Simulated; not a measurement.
# H2Rh6, a composed functional: a self-consistent calculation at fixed positions

Program: an electronic-structure code (development build), plane waves with its own PAW datasets. The cell is a known structure type with other elements put in, at an estimated volume. It was generated, and needn't be a real material.

## Input

Lengths are in Å, energies in eV and positions fractional. Keys for the starting density, mixing and convergence are left out.

```yaml
crystal:
  lattice:
    - [5.179291, 0.0, 0.0]
    - [-2.589646, 4.485401, 0.0]
    - [0.0, 0.0, 4.131655]
  atoms:
    - { symbol: H, position: [0.3333, 0.6667, 0.25] }
    - { symbol: H, position: [0.6666, 0.3333, 0.75] }
    - { symbol: Rh, position: [0.833, 0.666, 0.25] }
    - { symbol: Rh, position: [0.167, 0.833, 0.75] }
    - { symbol: Rh, position: [0.334, 0.167, 0.25] }
    - { symbol: Rh, position: [0.167, 0.334, 0.75] }
    - { symbol: Rh, position: [0.833, 0.167, 0.25] }
    - { symbol: Rh, position: [0.666, 0.833, 0.75] }
kpoints:
  mp_grid: { grid: [4, 4, 4], shift: [0.0, 0.0, 0.5] }
magnetization:
  spin_polarized: false
scf:
  occupations: { method: fermi_dirac }
  lower_state_search: "off"
hamiltonian:
  pseudopotentials: { kind: paw }
  xc:
    exchange: { pbe: { weight: 1.0, kappa: 0.486, mu: 0.1036 } }
    correlation: pbe
basis:
  ecutwfc: 420
```

## Result

- Free energy: -37899.8790 eV per cell, -4737.4849 eV per atom (its zero depends on the PAW datasets)
- Energy extrapolated to zero smearing: -37899.7028 eV per cell
- Valence electrons: 104
- k-points at the start of the run: 14
- Spin: not polarised

Electrons near each atom are the smooth valence density's integral over a sphere (radii in Å: H 0.66, Rh 1.40). The spheres may overlap, only waves up to 11 Å⁻¹ are summed, and the values aren't ionic charges.

| Atom | Electrons |
|---|---|
| H 1 | 0.42 |
| H 2 | 0.42 |
| Rh 3 | 16.49 |
| Rh 4 | 16.49 |
| Rh 5 | 16.49 |
| Rh 6 | 16.49 |
| Rh 7 | 16.49 |
| Rh 8 | 16.49 |

Long-wave Fourier components of the smooth valence density, as its integral over the cell times exp(-iG·r), in electrons:

| h k l | d, Å | Re | Im |
|---|---|---|---|
| 0 1 0 | 4.485 | 12.7 | 0.00 |
| 1 0 0 | 4.485 | 12.7 | 0.00 |
| 1 -1 0 | 4.485 | 12.7 | 0.00 |
| 0 1 1 | 3.039 | -17.7 | 0.00 |
| 0 1 -1 | 3.039 | 17.7 | 0.00 |
| 1 0 1 | 3.039 | 17.7 | 0.00 |
| 1 0 -1 | 3.039 | -17.7 | 0.00 |
| 1 -1 1 | 3.039 | -17.7 | 0.00 |
| 1 -1 -1 | 3.039 | 17.7 | 0.00 |
| 1 1 0 | 2.590 | -17.5 | 0.00 |
| 1 -2 0 | 2.590 | -17.5 | 0.00 |
| 2 -1 0 | 2.590 | -17.5 | 0.00 |
| 0 2 0 | 2.243 | -23.8 | 0.00 |
| 2 0 0 | 2.243 | -23.8 | 0.00 |

This state isn't known to be the ground state.
